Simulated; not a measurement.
# PdLi2O2, PBE0: a self-consistent calculation at fixed positions

Program: an electronic-structure code (development build), plane waves with its own PAW datasets. The cell is strained, with displaced atoms. It was generated, and needn't be a real material.

## Input

Lengths are in Å, energies in eV and positions fractional. Keys for the starting density, mixing and convergence are left out.

```yaml
crystal:
  lattice:
    - [0.000229, 2.96987, -0.014869]
    - [3.725653, 0.000288, -0.000317]
    - [1.863338, 1.508455, -4.709979]
  atoms:
    - { symbol: Pd, position: [0.002833, 0.007168, 0.997767], spin: 1.0 }
    - { symbol: Li, position: [0.270703, 0.26615, 0.466704] }
    - { symbol: Li, position: [0.734487, 0.726727, 0.530809] }
    - { symbol: O, position: [0.647337, 0.138404, 0.720907] }
    - { symbol: O, position: [0.375324, 0.858177, 0.282866] }
kpoints:
  mp_grid: { grid: [4, 3, 2], shift: [0, 0, 0] }
magnetization:
  spin_polarized: true
scf:
  occupations: { method: fermi_dirac }
hamiltonian:
  pseudopotentials: { kind: paw }
  xc: pbe0
basis:
  ecutwfc: 420
```

## Result

The hybrid ran on the mesh above. Its free energy and density were then corrected to a 6×5×4 mesh, by adding the change that a PBE run showed between the two meshes.

- Free energy: -8520.6535 eV per cell, -1704.1307 eV per atom (its zero depends on the PAW datasets)
- Valence electrons: 36
- k-points at the start of the run: 14
- Spin: collinear, with every site's spin moment under 0.01 μB

Electrons near each atom are the smooth valence density's integral over a sphere (radii in Å: Pd 1.40, Li 1.40, O 0.95). The spheres may overlap, only waves up to 11 Å⁻¹ are summed, and the values aren't ionic charges.

| Atom | Electrons |
|---|---|
| Pd 1 | 17.80 |
| Li 2 | 3.80 |
| Li 3 | 3.86 |
| O 4 | 5.79 |
| O 5 | 5.78 |

Long-wave Fourier components of the smooth valence density, as the integral over the cell of the density times exp(-iG·r), in electrons:

| h k l | d, Å | Re | Im |
|---|---|---|---|
| 0 0 1 | 4.702 | 8.13 | 0.19 |
| 0 1 1 | 3.464 | 18.6 | -0.42 |
| 0 1 0 | 3.463 | 18.4 | -0.51 |
| 1 0 1 | 2.840 | 5.52 | 0.41 |
| 1 0 0 | 2.824 | 5.01 | 0.21 |
| 0 1 2 | 2.399 | 3.53 | -0.03 |
| 0 1 -1 | 2.398 | 3.68 | -0.69 |
| 0 0 2 | 2.351 | 5.56 | 0.48 |
| 1 1 1 | 2.322 | 5.07 | 0.13 |
| 1 -1 0 | 2.322 | 5.07 | 0.72 |
| 1 0 2 | 2.167 | 15.4 | -0.50 |
| 1 0 -1 | 2.145 | 15.2 | -0.65 |
| 1 1 2 | 2.089 | 6.36 | -0.48 |
| 1 -1 1 | 2.088 | 6.35 | 0.28 |

This state isn't known to be the ground state.
